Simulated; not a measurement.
# As4Ti4, r2SCAN: a self-consistent calculation at fixed positions

Program: an electronic-structure code (development build), plane waves with its own PAW datasets. The cell is strained, with displaced atoms. It was generated, and needn't be a real material.

## Input

Lengths are in Å, energies in eV and positions fractional. Keys for the starting density, mixing and convergence are left out.

```yaml
crystal:
  lattice:
    - [2.085689, 3.250361, -0.07512]
    - [-1.77503, 3.071002, 0.015664]
    - [-0.30593, -0.115676, 12.398814]
  atoms:
    - { symbol: As, position: [0.998243, 0.015671, 0.003967] }
    - { symbol: As, position: [0.015127, 0.000132, 0.499554] }
    - { symbol: As, position: [0.319394, 0.336725, 0.74776] }
    - { symbol: As, position: [0.657197, 0.68482, 0.252341] }
    - { symbol: Ti, position: [0.337634, 0.329614, 0.122255] }
    - { symbol: Ti, position: [0.659737, 0.697771, 0.622419] }
    - { symbol: Ti, position: [0.321025, 0.336488, 0.382418] }
    - { symbol: Ti, position: [0.675257, 0.674892, 0.869729] }
kpoints:
  mp_grid: { grid: [5, 6, 2], shift: [0.0, 0.5, 0.0] }
magnetization:
  spin_polarized: false
scf:
  occupations: { method: cold, width: 0.0548 }
  lower_state_search: "off"
hamiltonian:
  pseudopotentials: { kind: paw }
  xc: r2scan
basis:
  ecutwfc: 500
```

## Result

- Free energy: -29483.3256 eV per cell, -3685.4157 eV per atom (its zero depends on the PAW datasets)
- Energy extrapolated to zero smearing: -29483.3261 eV per cell
- Valence electrons: 108
- k-points at the start of the run: 30
- Spin: not polarised

Electrons near each atom are the smooth valence density's integral over a sphere (radii in Å: As 1.40, Ti 1.40). The spheres may overlap, only waves up to 11 Å⁻¹ are summed, and the values aren't ionic charges.

| Atom | Electrons |
|---|---|
| As 1 | 14.33 |
| As 2 | 14.38 |
| As 3 | 14.32 |
| As 4 | 14.26 |
| Ti 5 | 10.80 |
| Ti 6 | 10.79 |
| Ti 7 | 10.79 |
| Ti 8 | 10.76 |

Long-wave Fourier components of the smooth valence density, as its integral over the cell times exp(-iG·r), in electrons:

| h k l | d, Å | Re | Im |
|---|---|---|---|
| 0 0 1 | 12.387 | -1.07 | 0.26 |
| 0 0 2 | 6.194 | 0.92 | -0.64 |
| 0 0 3 | 4.129 | -0.51 | -2.51 |
| 1 0 0 | 3.429 | -4.32 | -1.88 |
| 1 0 -1 | 3.348 | 0.72 | 0.93 |
| 1 0 1 | 3.263 | 0.06 | 2.26 |
| 0 1 0 | 3.151 | -2.03 | 0.39 |
| 1 1 0 | 3.150 | -7.74 | -1.12 |
| 0 0 4 | 3.097 | 11.9 | -1.55 |
| 0 1 1 | 3.077 | -0.51 | -2.16 |
| 1 0 -2 | 3.066 | 30.7 | -2.07 |
| 1 1 -1 | 3.064 | 1.07 | 1.71 |
| 1 1 1 | 3.042 | 0.67 | -1.29 |
| 0 1 -1 | 3.032 | 0.00 | -0.94 |

This state isn't known to be the ground state.
